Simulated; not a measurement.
# O6La2Ni2, revPBE: a self-consistent calculation at fixed positions

Program: an electronic-structure code (development build), plane waves with its own PAW datasets. The cell is a known structure type with other elements put in, at an estimated volume. It was generated, and needn't be a real material.

## Input

Lengths are in Å, energies in eV and positions fractional. Keys for the starting density, mixing and convergence are left out.

```yaml
crystal:
  lattice:
    - [2.60081699, 2.70601676, 3.80150561]
    - [5.34178663, 0.0, 0.0]
    - [-2.60081699, 2.70601676, -3.80150561]
  atoms:
    - { symbol: O, position: [0.6932, 0.25, 0.6932] }
    - { symbol: O, position: [0.3068, 0.75, 0.3068] }
    - { symbol: La, position: [0.25019, 0.25, 0.25019] }
    - { symbol: La, position: [0.74981, 0.75, 0.74981] }
    - { symbol: O, position: [0.2625, 0.7948, 0.8039] }
    - { symbol: O, position: [0.8039, 0.7052, 0.2625] }
    - { symbol: O, position: [0.7375, 0.2052, 0.1961] }
    - { symbol: O, position: [0.1961, 0.2948, 0.7375] }
    - { symbol: Ni, position: [0.5, 0.5, 0.0] }
    - { symbol: Ni, position: [0.0, 0.0, 0.5] }
kpoints:
  mp_grid: { grid: [4, 4, 4], shift: [0.5, 0.5, 0.5] }
magnetization:
  spin_polarized: false
scf:
  occupations: { method: fermi_dirac, width: 0.0176 }
  lower_state_search: "off"
hamiltonian:
  pseudopotentials: { kind: paw }
  xc: revpbe
basis:
  ecutwfc: 420
```

## Result

- Free energy: -27618.6913 eV per cell, -2761.8691 eV per atom (its zero depends on the PAW datasets)
- Energy extrapolated to zero smearing: -27618.6889 eV per cell
- Valence electrons: 94
- k-points at the start of the run: 20
- Spin: not polarised

Electrons near each atom are the smooth valence density's integral over a sphere (radii in Å: O 0.95, La 1.40, Ni 1.38). The spheres may overlap, only waves up to 11 Å⁻¹ are summed, and the values aren't ionic charges.

| Atom | Electrons |
|---|---|
| O 1 | 5.70 |
| O 2 | 5.70 |
| La 3 | 8.27 |
| La 4 | 8.27 |
| O 5 | 5.71 |
| O 6 | 5.71 |
| O 7 | 5.71 |
| O 8 | 5.71 |
| Ni 9 | 18.72 |
| Ni 10 | 18.72 |

Long-wave Fourier components of the smooth valence density, as its integral over the cell times exp(-iG·r), in electrons:

| h k l | d, Å | Re | Im |
|---|---|---|---|
| 0 0 1 | 4.409 | -1.04 | 0.00 |
| 1 0 0 | 4.409 | -1.04 | 0.00 |
| 1 0 -1 | 3.801 | -27.6 | 0.00 |
| 0 1 -1 | 3.801 | -27.0 | 0.00 |
| 1 1 0 | 3.801 | 27.0 | 0.00 |
| 1 0 1 | 2.706 | -23.2 | 0.00 |
| 0 1 1 | 2.706 | -22.9 | 0.00 |
| 1 -1 0 | 2.706 | 22.9 | 0.00 |
| 1 1 -2 | 2.671 | 24.4 | 0.00 |
| 2 1 -1 | 2.671 | -24.4 | 0.00 |
| 1 2 -1 | 2.670 | -24.3 | 0.00 |
| 1 1 1 | 2.306 | 0.92 | 0.00 |
| 1 -1 1 | 2.306 | -0.92 | 0.00 |
| 0 1 -2 | 2.295 | 10.6 | 0.00 |

This state isn't known to be the ground state.
